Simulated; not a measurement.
# ScMn4Al8, PBE: a self-consistent calculation at fixed positions

Program: an electronic-structure code (development build), plane waves with its own PAW datasets. The cell matches entry 1533996 of the Crystallography Open Database, at 0.988 times its volume per atom.

## Input

Lengths are in Å, energies in eV and positions fractional. Keys for the starting density, mixing and convergence are left out.

```yaml
crystal:
  lattice:
    - [0.0, 0.0, 5.041873]
    - [4.368481, -4.368481, 2.520936]
    - [4.368481, 4.368481, -2.520936]
  atoms:
    - { symbol: Sc, position: [0.0, 0.0, 0.0] }
    - { symbol: Mn, position: [0.5, 0.0, 0.5] }
    - { symbol: Mn, position: [0.5, 0.5, 0.0] }
    - { symbol: Mn, position: [0.0, 0.0, 0.5] }
    - { symbol: Mn, position: [0.0, 0.5, 0.0] }
    - { symbol: Al, position: [0.5, 0.781, 0.781] }
    - { symbol: Al, position: [0.281, 0.219, 0.781] }
    - { symbol: Al, position: [0.5, 0.219, 0.219] }
    - { symbol: Al, position: [0.719, 0.781, 0.219] }
    - { symbol: Al, position: [0.0, 0.3378, 0.3378] }
    - { symbol: Al, position: [0.3378, 0.6622, 0.3378] }
    - { symbol: Al, position: [0.0, 0.6622, 0.6622] }
    - { symbol: Al, position: [0.6622, 0.3378, 0.6622] }
kpoints:
  mp_grid: { grid: [4, 3, 3], shift: [0.5, 0.5, 0.5] }
magnetization:
  spin_polarized: false
scf:
  occupations: { method: fermi_dirac }
  lower_state_search: "off"
hamiltonian:
  pseudopotentials: { kind: paw }
  xc: pbe
basis:
  ecutwfc: 420
```

## Result

- Free energy: -22035.4328 eV per cell, -1695.0333 eV per atom (its zero depends on the PAW datasets)
- Energy extrapolated to zero smearing: -22035.2663 eV per cell
- Valence electrons: 95
- k-points at the start of the run: 12
- Spin: not polarised

Electrons near each atom are the smooth valence density's integral over a sphere (radii in Å: Sc 1.40, Mn 1.40, Al 1.40). The spheres may overlap, only waves up to 11 Å⁻¹ are summed, and the values aren't ionic charges.

| Atom | Electrons |
|---|---|
| Sc 1 | 9.47 |
| Mn 2 | 14.87 |
| Mn 3 | 14.87 |
| Mn 4 | 14.87 |
| Mn 5 | 14.87 |
| Al 6 | 2.45 |
| Al 7 | 2.45 |
| Al 8 | 2.45 |
| Al 9 | 2.45 |
| Al 10 | 2.27 |
| Al 11 | 2.27 |
| Al 12 | 2.27 |
| Al 13 | 2.27 |

Long-wave Fourier components of the smooth valence density, as its integral over the cell times exp(-iG·r), in electrons:

| h k l | d, Å | Re | Im |
|---|---|---|---|
| 0 0 1 | 6.178 | 6.68 | 0.00 |
| 0 1 0 | 6.178 | 6.68 | 0.00 |
| 0 1 -1 | 4.369 | -40.2 | 0.00 |
| 0 1 1 | 4.369 | -40.2 | 0.00 |
| 1 0 0 | 4.367 | 6.14 | 0.00 |
| 1 0 -1 | 4.367 | 6.14 | 0.00 |
| 1 1 0 | 4.367 | 6.14 | 0.00 |
| 1 1 -1 | 4.367 | 6.14 | 0.00 |
| 0 0 2 | 3.089 | 45.6 | 0.00 |
| 0 2 0 | 3.089 | 45.6 | 0.00 |
| 1 0 1 | 3.088 | 6.18 | 0.00 |
| 1 1 1 | 3.088 | 6.18 | 0.00 |
| 1 -1 0 | 3.088 | 6.18 | 0.00 |
| 1 0 -2 | 3.088 | 6.18 | 0.00 |

This state isn't known to be the ground state.
